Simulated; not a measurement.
# Cs3Se2O7H, r2SCAN: a self-consistent calculation at fixed positions

Program: an electronic-structure code (development build), plane waves with its own PAW datasets. The cell is a crystal's, with a point defect. It was generated, and needn't be a real material.

## Input

Lengths are in Å, energies in eV and positions fractional. Keys for the starting density, mixing and convergence are left out.

```yaml
crystal:
  lattice:
    - [5.34263, 3.093584, 0.053302]
    - [5.427506, -3.238405, 0.053807]
    - [3.113588, -0.042282, -7.829968]
  atoms:
    - { symbol: Cs, position: [0.994984, 0.019117, 0.987633] }
    - { symbol: Cs, position: [0.207972, 0.210478, 0.386131] }
    - { symbol: Cs, position: [0.79126, 0.813612, 0.600023] }
    - { symbol: Se, position: [0.426298, 0.438287, 0.77527] }
    - { symbol: Se, position: [0.560824, 0.594845, 0.234849] }
    - { symbol: O, position: [0.704997, 0.294391, 0.295916] }
    - { symbol: O, position: [0.740155, 0.270222, 0.693729] }
    - { symbol: O, position: [0.3191, 0.708772, 0.698284] }
    - { symbol: O, position: [0.415701, 0.366625, 0.987058] }
    - { symbol: O, position: [0.607993, 0.623836, 0.011656] }
    - { symbol: O, position: [0.278695, 0.269281, 0.743709] }
    - { symbol: O, position: [0.711351, 0.697369, 0.254236] }
    - { symbol: H, position: [0.486998, 0.535274, 0.00193] }
kpoints:
  mp_grid: { grid: [4, 4, 3], shift: [0.0, 0.5, 0.5] }
magnetization:
  spin_polarized: false
scf:
  occupations: { method: gaussian, width: 0.0339 }
  lower_state_search: "off"
hamiltonian:
  pseudopotentials: { kind: paw }
  xc: r2scan
basis:
  ecutwfc: 500
```

## Result

- Free energy: -32007.1005 eV per cell, -2462.0847 eV per atom (its zero depends on the PAW datasets)
- Energy extrapolated to zero smearing: -32007.1005 eV per cell
- Valence electrons: 102
- k-points at the start of the run: 24
- Spin: not polarised

Electrons near each atom are the smooth valence density's integral over a sphere (radii in Å: Cs 1.40, Se 1.40, O 0.95, H 0.66). The spheres may overlap, only waves up to 11 Å⁻¹ are summed, and the values aren't ionic charges.

| Atom | Electrons |
|---|---|
| Cs 1 | 6.70 |
| Cs 2 | 6.69 |
| Cs 3 | 6.68 |
| Se 4 | 18.01 |
| Se 5 | 18.18 |
| O 6 | 5.83 |
| O 7 | 5.70 |
| O 8 | 6.01 |
| O 9 | 5.79 |
| O 10 | 5.81 |
| O 11 | 5.61 |
| O 12 | 6.20 |
| H 13 | 0.77 |

Long-wave Fourier components of the smooth valence density, as its integral over the cell times exp(-iG·r), in electrons:

| h k l | d, Å | Re | Im |
|---|---|---|---|
| 0 0 1 | 7.861 | 6.14 | 5.33 |
| 0 1 0 | 5.417 | -28.5 | -4.55 |
| 1 0 0 | 5.296 | -32.0 | 5.80 |
| 1 1 1 | 5.158 | -16.0 | 6.03 |
| 1 1 0 | 5.023 | 21.4 | -3.77 |
| 0 1 1 | 4.931 | 4.92 | 1.29 |
| 1 0 1 | 4.838 | 11.8 | -1.48 |
| 0 1 -1 | 4.103 | -19.0 | 0.73 |
| 1 0 -1 | 4.051 | -27.1 | -1.91 |
| 0 0 2 | 3.930 | -28.8 | -1.29 |
| 1 1 2 | 3.838 | -14.0 | 1.51 |
| 1 1 -1 | 3.674 | 34.2 | -5.88 |
| 0 1 2 | 3.523 | 34.2 | 0.88 |
| 1 0 2 | 3.489 | 28.9 | -2.13 |

This state isn't known to be the ground state.
